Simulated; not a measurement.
# SnHf2Co2H4, a composed functional: a self-consistent calculation at fixed positions

Program: an electronic-structure code (development build), plane waves with its own PAW datasets. The cell is a known structure type with other elements put in, then strained and with its atoms displaced. It was generated, and needn't be a real material.

## Input

Lengths are in Å, energies in eV and positions fractional. Keys for the starting density, mixing and convergence are left out.

```yaml
crystal:
  lattice:
    - [-0.04983, 3.628218, 0.080998]
    - [5.968981, -1.896116, -0.078926]
    - [1.552604, -0.141924, -5.384842]
  atoms:
    - { symbol: Sn, position: [0.981937, 0.002941, 0.011833] }
    - { symbol: Hf, position: [0.874022, 0.753596, 0.760676] }
    - { symbol: Hf, position: [0.103522, 0.236637, 0.243112] }
    - { symbol: Co, position: [0.606154, 0.219862, 0.764705] }
    - { symbol: Co, position: [0.374913, 0.780188, 0.225775] }
    - { symbol: H, position: [0.59967, 0.219633, 0.558105] }
    - { symbol: H, position: [0.400412, 0.778664, 0.435535] }
    - { symbol: H, position: [0.685115, 0.399835, 0.782548] }
    - { symbol: H, position: [0.296817, 0.596193, 0.229785] }
kpoints:
  mp_grid: { grid: [5, 3, 4], shift: [0.0, 0.5, 0.0] }
magnetization:
  spin_polarized: false
scf:
  occupations: { method: cold, width: 0.0222 }
  lower_state_search: "off"
hamiltonian:
  pseudopotentials: { kind: paw }
  xc: { exchange: r2scan, correlation: pbesol }
basis:
  ecutwfc: 500
```

## Result

- Free energy: -47856.8145 eV per cell, -5317.4238 eV per atom (its zero depends on the PAW datasets)
- Energy extrapolated to zero smearing: -47856.8149 eV per cell
- Valence electrons: 104
- k-points at the start of the run: 31
- Spin: not polarised

Electrons near each atom are the smooth valence density's integral over a sphere (radii in Å: Sn 1.40, Hf 1.40, Co 1.39, H 0.66). The spheres may overlap, only waves up to 11 Å⁻¹ are summed, and the values aren't ionic charges.

| Atom | Electrons |
|---|---|
| Sn 1 | 13.65 |
| Hf 2 | 23.94 |
| Hf 3 | 24.15 |
| Co 4 | 17.85 |
| Co 5 | 17.93 |
| H 6 | 1.09 |
| H 7 | 1.06 |
| H 8 | 1.26 |
| H 9 | 1.30 |

Long-wave Fourier components of the smooth valence density, as its integral over the cell times exp(-iG·r), in electrons:

| h k l | d, Å | Re | Im |
|---|---|---|---|
| 0 1 0 | 5.700 | 18.9 | -0.18 |
| 0 0 1 | 5.371 | 16.4 | -0.84 |
| 0 1 1 | 4.613 | -0.79 | -0.92 |
| 1 -1 0 | 3.468 | 12.6 | 1.01 |
| 0 1 -1 | 3.452 | 19.2 | 2.87 |
| 1 0 0 | 3.440 | 15.4 | 1.78 |
| 1 -1 -1 | 3.101 | -34.5 | -0.15 |
| 1 0 1 | 2.955 | -32.4 | -2.62 |
| 0 2 1 | 2.877 | 8.48 | -0.90 |
| 0 2 0 | 2.850 | -49.0 | -2.33 |
| 1 0 -1 | 2.842 | 47.7 | 3.92 |
| 1 -1 1 | 2.756 | 47.1 | 2.25 |
| 0 1 2 | 2.747 | 3.67 | -1.34 |
| 0 0 2 | 2.685 | -47.9 | -1.58 |

This state isn't known to be the ground state.
